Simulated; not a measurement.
# Cr4O6, a composed functional: a self-consistent calculation at fixed positions

Program: an electronic-structure code (development build), plane waves with its own PAW datasets. The cell is strained, with displaced atoms. It was generated, and needn't be a real material.

## Input

Lengths are in Å, energies in eV and positions fractional. Keys for the starting density, mixing and convergence are left out.

```yaml
crystal:
  lattice:
    - [5.22534292, -0.02928497, 0.00062248]
    - [2.9731409, 4.17152522, 0.04431821]
    - [2.9888605, 1.55080543, 4.08154148]
  atoms:
    - { symbol: Cr, position: [0.10326591, 0.09782154, 0.1021385], spin: 3.0 }
    - { symbol: Cr, position: [0.40331147, 0.40170213, 0.39461984], spin: 3.0 }
    - { symbol: Cr, position: [0.9018498, 0.89431719, 0.9005559], spin: 3.0 }
    - { symbol: Cr, position: [0.60296731, 0.60070576, 0.60026352], spin: 3.0 }
    - { symbol: O, position: [0.69972555, 0.80050919, 0.24965223] }
    - { symbol: O, position: [0.25297691, 0.70147561, 0.79776888] }
    - { symbol: O, position: [0.80043032, 0.25448474, 0.69974636] }
    - { symbol: O, position: [0.29520678, 0.20565089, 0.74987187] }
    - { symbol: O, position: [0.75205604, 0.29991498, 0.19598009] }
    - { symbol: O, position: [0.20027494, 0.75060773, 0.29788369] }
kpoints:
  mp_grid: { grid: [5, 5, 5], shift: [0.0, 0.0, 0.5] }
magnetization:
  spin_polarized: true
scf:
  occupations: { method: gaussian, width: 0.1021 }
hamiltonian:
  pseudopotentials: { kind: paw }
  xc: { exchange: { slater: 0.64, pbe: 0.36 }, correlation: lda }
basis:
  ecutwfc: 420
```

## Result

- Free energy: -16750.0692 eV per cell, -1675.0069 eV per atom (its zero depends on the PAW datasets)
- Energy extrapolated to zero smearing: -16750.0526 eV per cell
- Valence electrons: 92
- k-points at the start of the run: 63
- Spin: collinear, with every site's spin moment under 0.01 μB

Electrons near each atom are the smooth valence density's integral over a sphere (radii in Å: Cr 1.40, O 0.95). The spheres may overlap, only waves up to 11 Å⁻¹ are summed, and the values aren't ionic charges.

| Atom | Electrons |
|---|---|
| Cr 1 | 19.56 |
| Cr 2 | 19.45 |
| Cr 3 | 19.32 |
| Cr 4 | 19.61 |
| O 5 | 6.61 |
| O 6 | 6.71 |
| O 7 | 6.85 |
| O 8 | 6.56 |
| O 9 | 6.70 |
| O 10 | 6.96 |

Long-wave Fourier components of the smooth valence density, as its integral over the cell times exp(-iG·r), in electrons:

| h k l | d, Å | Re | Im |
|---|---|---|---|
| 1 1 1 | 4.402 | 0.16 | -0.09 |
| 0 0 1 | 4.064 | 0.28 | -0.38 |
| 1 0 0 | 4.005 | 0.04 | 0.01 |
| 0 1 0 | 3.894 | -0.41 | 0.51 |
| 0 1 1 | 3.537 | 21.1 | -0.24 |
| 1 0 1 | 3.533 | 21.1 | -0.03 |
| 1 1 0 | 3.527 | 21.3 | -0.45 |
| 1 1 2 | 2.636 | -35.6 | -0.08 |
| 2 1 1 | 2.600 | -35.0 | 0.51 |
| 1 2 1 | 2.540 | -34.6 | -0.09 |
| 1 0 -1 | 2.457 | 24.6 | -0.62 |
| 0 1 -1 | 2.404 | 24.1 | 0.32 |
| 1 -1 0 | 2.382 | 24.1 | -0.64 |
| 2 1 2 | 2.251 | 0.05 | 0.12 |

This state isn't known to be the ground state.
